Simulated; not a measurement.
# CoPtLiSn, a composed functional: a self-consistent calculation at fixed positions

Program: an electronic-structure code (development build), plane waves with its own PAW datasets. The cell is a known structure type with other elements put in, then strained and with its atoms displaced. It was generated, and needn't be a real material.

## Input

Lengths are in Å, energies in eV and positions fractional. Keys for the starting density, mixing and convergence are left out.

```yaml
crystal:
  lattice:
    - [-0.027451, 3.103503, 3.199796]
    - [3.054752, 0.011411, 3.160934]
    - [3.022585, 3.032474, 0.043578]
  atoms:
    - { symbol: Co, position: [0.493131, 0.463156, 0.52857], spin: 3.0 }
    - { symbol: Pt, position: [0.234906, 0.212559, 0.29609], spin: 0.0 }
    - { symbol: Li, position: [0.711471, 0.71888, 0.79212], spin: 0.0 }
    - { symbol: Sn, position: [0.054903, 0.090645, 0.919621], spin: 0.0 }
kpoints:
  mp_grid: { grid: [3, 3, 3], shift: [0, 0, 0] }
magnetization:
  spin_polarized: true
scf:
  occupations: { method: fermi_dirac, width: 0.0885 }
hamiltonian:
  pseudopotentials: { kind: paw }
  xc: { exchange: pbesol, correlation: pbesol, exx: { coeff: 0.108 } }
basis:
  ecutwfc: 420
```

## Result

The hybrid ran on the mesh above. Its free energy and density were then corrected to a 5×5×5 mesh, by adding the change that a PBEsol run showed between the two meshes.

- Free energy: -23658.8197 eV per cell, -5914.7049 eV per atom (its zero depends on the PAW datasets)
- Valence electrons: 52
- k-points at the start of the run: 14
- Spin: collinear
- Total spin moment of the cell: about 2.1 μB

Electrons near each atom are the smooth valence density's integral over a sphere (radii in Å: Co 1.39, Pt 1.40, Li 1.40, Sn 1.40). The spheres may overlap, only waves up to 11 Å⁻¹ are summed, and the values aren't ionic charges. The spin moments are the program's own, from other spheres that don't overlap.

| Atom | Electrons | Spin moment, μB |
|---|---|---|
| Co 1 | 16.49 | 1.94 |
| Pt 2 | 17.42 | 0.13 |
| Li 3 | 3.26 | 0.01 |
| Sn 4 | 12.88 | 0.01 |

Long-wave Fourier components of the smooth valence density, as its integral over the cell times exp(-iG·r), in electrons:

| h k l | d, Å | Re | Im |
|---|---|---|---|
| 1 0 0 | 3.621 | -4.11 | -14.3 |
| 1 1 1 | 3.577 | -5.15 | 5.50 |
| 0 1 0 | 3.562 | -2.86 | -18.3 |
| 0 0 1 | 3.511 | -8.27 | -3.02 |
| 1 1 0 | 3.158 | 5.04 | -7.78 |
| 1 0 1 | 3.061 | 7.99 | 1.81 |
| 0 1 1 | 3.052 | 7.98 | 0.89 |
| 2 1 1 | 2.228 | 23.6 | -0.96 |
| 1 2 1 | 2.197 | 21.5 | 1.00 |
| 1 0 -1 | 2.192 | 22.0 | 1.43 |
| 1 -1 0 | 2.183 | 24.6 | -1.56 |
| 0 1 -1 | 2.169 | 19.7 | 3.35 |
| 1 1 2 | 2.140 | 24.1 | -2.22 |
| 2 1 0 | 1.909 | -8.81 | -3.42 |

This state isn't known to be the ground state.
